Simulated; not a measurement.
# HfNO3, r2SCAN: a self-consistent calculation at fixed positions

Program: an electronic-structure code (development build), plane waves with its own PAW datasets. The cell is a known structure type with other elements put in, at an estimated volume. It was generated, and needn't be a real material.

## Input

Lengths are in Å, energies in eV and positions fractional. Keys for the starting density, mixing and convergence are left out.

```yaml
crystal:
  lattice:
    - [2.455064, 1.417434, 2.658953]
    - [-2.455064, 1.417434, 2.658953]
    - [0.0, -2.834868, 2.658953]
  atoms:
    - { symbol: Hf, position: [0.5, 0.5, 0.5] }
    - { symbol: "N", position: [0.0642, 0.0641, 0.0642] }
    - { symbol: O, position: [0.93183, 0.93179, 0.33146] }
    - { symbol: O, position: [0.33146, 0.93183, 0.93179] }
    - { symbol: O, position: [0.93179, 0.33146, 0.93183] }
kpoints:
  mp_grid: { grid: [5, 5, 5], shift: [0.0, 0.0, 0.0] }
magnetization:
  spin_polarized: false
scf:
  occupations: { method: fermi_dirac }
  lower_state_search: "off"
hamiltonian:
  pseudopotentials: { kind: paw }
  xc: r2scan
basis:
  ecutwfc: 500
```

## Result

- Free energy: -17813.3231 eV per cell, -3562.6646 eV per atom (its zero depends on the PAW datasets)
- Energy extrapolated to zero smearing: -17813.2646 eV per cell
- Valence electrons: 49
- k-points at the start of the run: 63
- Spin: not polarised

Electrons near each atom are the smooth valence density's integral over a sphere (radii in Å: Hf 1.40, N 1.02, O 0.95). The spheres may overlap, only waves up to 11 Å⁻¹ are summed, and the values aren't ionic charges.

| Atom | Electrons |
|---|---|
| Hf 1 | 23.70 |
| N 2 | 8.44 |
| O 3 | 6.39 |
| O 4 | 6.39 |
| O 5 | 6.39 |

Long-wave Fourier components of the smooth valence density, as its integral over the cell times exp(-iG·r), in electrons:

| h k l | d, Å | Re | Im |
|---|---|---|---|
| 0 0 1 | 3.752 | -9.89 | -1.66 |
| 0 1 0 | 3.752 | -9.89 | -1.66 |
| 1 0 0 | 3.752 | -9.89 | -1.66 |
| 1 1 0 | 2.909 | 21.0 | -7.42 |
| 0 1 1 | 2.909 | 21.0 | -7.42 |
| 1 0 1 | 2.909 | 21.0 | -7.42 |
| 1 1 1 | 2.659 | -10.7 | -13.8 |
| 0 1 -1 | 2.455 | 15.1 | 0.00 |
| 1 0 -1 | 2.455 | 15.1 | 0.00 |
| 1 -1 0 | 2.455 | 15.1 | 0.00 |
| 1 1 -1 | 2.054 | -17.1 | -5.75 |
| 1 -1 1 | 2.054 | -17.1 | -5.75 |
| 1 -1 -1 | 2.054 | -17.1 | 5.75 |
| 0 0 2 | 1.876 | 14.8 | 5.40 |

This state isn't known to be the ground state.
